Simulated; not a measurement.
# TlAlF4, r2SCAN: a self-consistent calculation at fixed positions

Program: an electronic-structure code (development build), plane waves with its own PAW datasets. The cell is strained, with displaced atoms. It was generated, and needn't be a real material.

## Input

Lengths are in Å, energies in eV and positions fractional. Keys for the starting density, mixing and convergence are left out.

```yaml
crystal:
  lattice:
    - [3.482988, -0.004379, 0.007065]
    - [-0.004379, 3.499347, 0.018343]
    - [0.012467, 0.032367, 6.19726]
  atoms:
    - { symbol: Tl, position: [0.004961, 0.939999, 0.941064] }
    - { symbol: Al, position: [0.54587, 0.504986, 0.52124] }
    - { symbol: F, position: [0.475004, 0.034408, 0.52198] }
    - { symbol: F, position: [0.955064, 0.513568, 0.511376] }
    - { symbol: F, position: [0.461597, 0.499825, 0.201227] }
    - { symbol: F, position: [0.448691, 0.499129, 0.772182] }
kpoints:
  mp_grid: { grid: [5, 5, 3], shift: [0.0, 0.0, 0.0] }
magnetization:
  spin_polarized: false
scf:
  occupations: { method: fermi_dirac }
  lower_state_search: "off"
hamiltonian:
  pseudopotentials: { kind: paw }
  xc: r2scan
basis:
  ecutwfc: 500
```

## Result

- Free energy: -15242.9109 eV per cell, -2540.4851 eV per atom (its zero depends on the PAW datasets)
- Energy extrapolated to zero smearing: -15242.9109 eV per cell
- Valence electrons: 44
- k-points at the start of the run: 38
- Spin: not polarised

Electrons near each atom are the smooth valence density's integral over a sphere (radii in Å: Tl 1.40, Al 1.40, F 0.96). The spheres may overlap, only waves up to 11 Å⁻¹ are summed, and the values aren't ionic charges.

| Atom | Electrons |
|---|---|
| Tl 1 | 11.18 |
| Al 2 | 7.38 |
| F 3 | 6.90 |
| F 4 | 6.97 |
| F 5 | 6.72 |
| F 6 | 6.90 |

Long-wave Fourier components of the smooth valence density, as the integral over the cell of the density times exp(-iG·r), in electrons:

| h k l | d, Å | Re | Im |
|---|---|---|---|
| 0 0 1 | 6.197 | -1.96 | 5.74 |
| 0 1 0 | 3.499 | -5.23 | 2.09 |
| 1 0 0 | 3.483 | -4.23 | -2.51 |
| 0 0 2 | 3.099 | 6.63 | 0.64 |
| 0 1 1 | 3.061 | 3.51 | 5.61 |
| 1 0 1 | 3.042 | 5.22 | 0.37 |
| 0 1 -1 | 3.033 | 5.01 | 0.62 |
| 1 0 -1 | 3.031 | 4.15 | -3.72 |
| 1 -1 0 | 2.472 | 5.44 | -3.15 |
| 1 1 0 | 2.465 | 4.94 | 3.84 |
| 0 1 2 | 2.332 | 10.1 | 4.87 |
| 1 0 2 | 2.320 | 11.5 | 8.40 |
| 1 0 -2 | 2.310 | 11.7 | -2.51 |
| 0 1 -2 | 2.308 | 12.9 | -3.26 |

This state isn't known to be the ground state.
